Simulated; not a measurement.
# Na2O6Fe4, PBE +U: a self-consistent calculation at fixed positions

Program: an electronic-structure code (development build), plane waves with its own PAW datasets. The cell matches entry 1529899 of the Crystallography Open Database, at 0.982 times its volume per atom.

## Input

Lengths are in Å, energies in eV and positions fractional. Keys for the starting density, mixing and convergence are left out.

```yaml
crystal:
  lattice:
    - [1.51407239, 2.6224509, 0.0]
    - [-1.51407239, 2.6224509, 7.72986878]
    - [3.02814479, 0.0, 7.72986878]
  atoms:
    - { symbol: Na, position: [0.25, 0.75, 0.75], spin: 0.0 }
    - { symbol: Na, position: [0.75, 0.25, 0.25], spin: 0.0 }
    - { symbol: O, position: [0.1675, 0.49917, 0.16583], spin: 0.0 }
    - { symbol: O, position: [0.6675, 0.99917, 0.66583], spin: 0.0 }
    - { symbol: O, position: [0.3325, 0.00083, 0.33417], spin: 0.0 }
    - { symbol: O, position: [0.8325, 0.50083, 0.83417], spin: 0.0 }
    - { symbol: O, position: [0.0, 0.0, 0.0], spin: 0.0 }
    - { symbol: O, position: [0.5, 0.5, 0.5], spin: 0.0 }
    - { symbol: Fe, position: [0.41765, 0.24902, 0.91568], spin: 4.0 }
    - { symbol: Fe, position: [0.91765, 0.74902, 0.41568], spin: 4.0 }
    - { symbol: Fe, position: [0.08235, 0.25098, 0.58432], spin: -4.0 }
    - { symbol: Fe, position: [0.58235, 0.75098, 0.08432], spin: -4.0 }
kpoints:
  mp_grid: { grid: [6, 4, 4], shift: [0.5, 0.5, 0.5] }
magnetization:
  spin_polarized: true
scf:
  occupations: { method: cold, width: 0.1033 }
hamiltonian:
  pseudopotentials: { kind: paw }
  xc: pbe
  hubbard:
    projectors: all-electron-ortho-atomic
    sites: [{ species: Fe, l: d, u_eff: 3.47 }]
basis:
  ecutwfc: 420
```

## Result

- Free energy: -24291.4350 eV per cell, -2024.2862 eV per atom (its zero depends on the PAW datasets)
- Energy extrapolated to zero smearing: -24291.4350 eV per cell
- Valence electrons: 118
- k-points at the start of the run: 48 (the crystal's symmetry wasn't imposed)
- Spin: collinear
- Total spin moment of the cell: about 0.0 μB

Electrons near each atom are the smooth valence density's integral over a sphere (radii in Å: Na 1.40, O 0.95, Fe 1.40). The spheres may overlap, only waves up to 11 Å⁻¹ are summed, and the values aren't ionic charges. The spin moments are the program's own, from other spheres that don't overlap.

| Atom | Electrons | Spin moment, μB |
|---|---|---|
| Na 1 | 9.02 | 0.00 |
| Na 2 | 8.99 | 0.00 |
| O 3 | 5.62 | -0.37 |
| O 4 | 5.64 | -0.30 |
| O 5 | 5.62 | 0.37 |
| O 6 | 5.64 | 0.30 |
| O 7 | 5.71 | -0.04 |
| O 8 | 5.71 | 0.04 |
| Fe 9 | 15.39 | 3.43 |
| Fe 10 | 15.23 | 3.83 |
| Fe 11 | 15.39 | -3.43 |
| Fe 12 | 15.23 | -3.83 |

Long-wave Fourier components of the smooth valence density, as its integral over the cell times exp(-iG·r), in electrons:

| h k l | d, Å | Re | Im |
|---|---|---|---|
| 0 1 1 | 7.730 | 13.2 | 0.00 |
| 0 0 1 | 4.967 | 0.00 | 0.17 |
| 0 1 0 | 4.967 | 0.00 | -0.22 |
| 0 2 2 | 3.865 | -9.35 | 0.00 |
| 0 1 2 | 3.676 | 0.00 | -0.16 |
| 0 2 1 | 3.676 | 0.00 | -0.18 |
| 1 1 1 | 2.972 | 0.00 | 0.06 |
| 1 0 0 | 2.972 | 0.00 | -0.06 |
| 0 2 3 | 2.664 | 0.00 | -0.21 |
| 0 3 2 | 2.664 | 0.00 | 0.22 |
| 1 1 0 | 2.623 | -8.16 | 0.00 |
| 0 1 -1 | 2.623 | -8.21 | 0.00 |
| 1 0 1 | 2.623 | -8.16 | 0.00 |
| 1 2 2 | 2.611 | 0.00 | 0.17 |

This state isn't known to be the ground state.
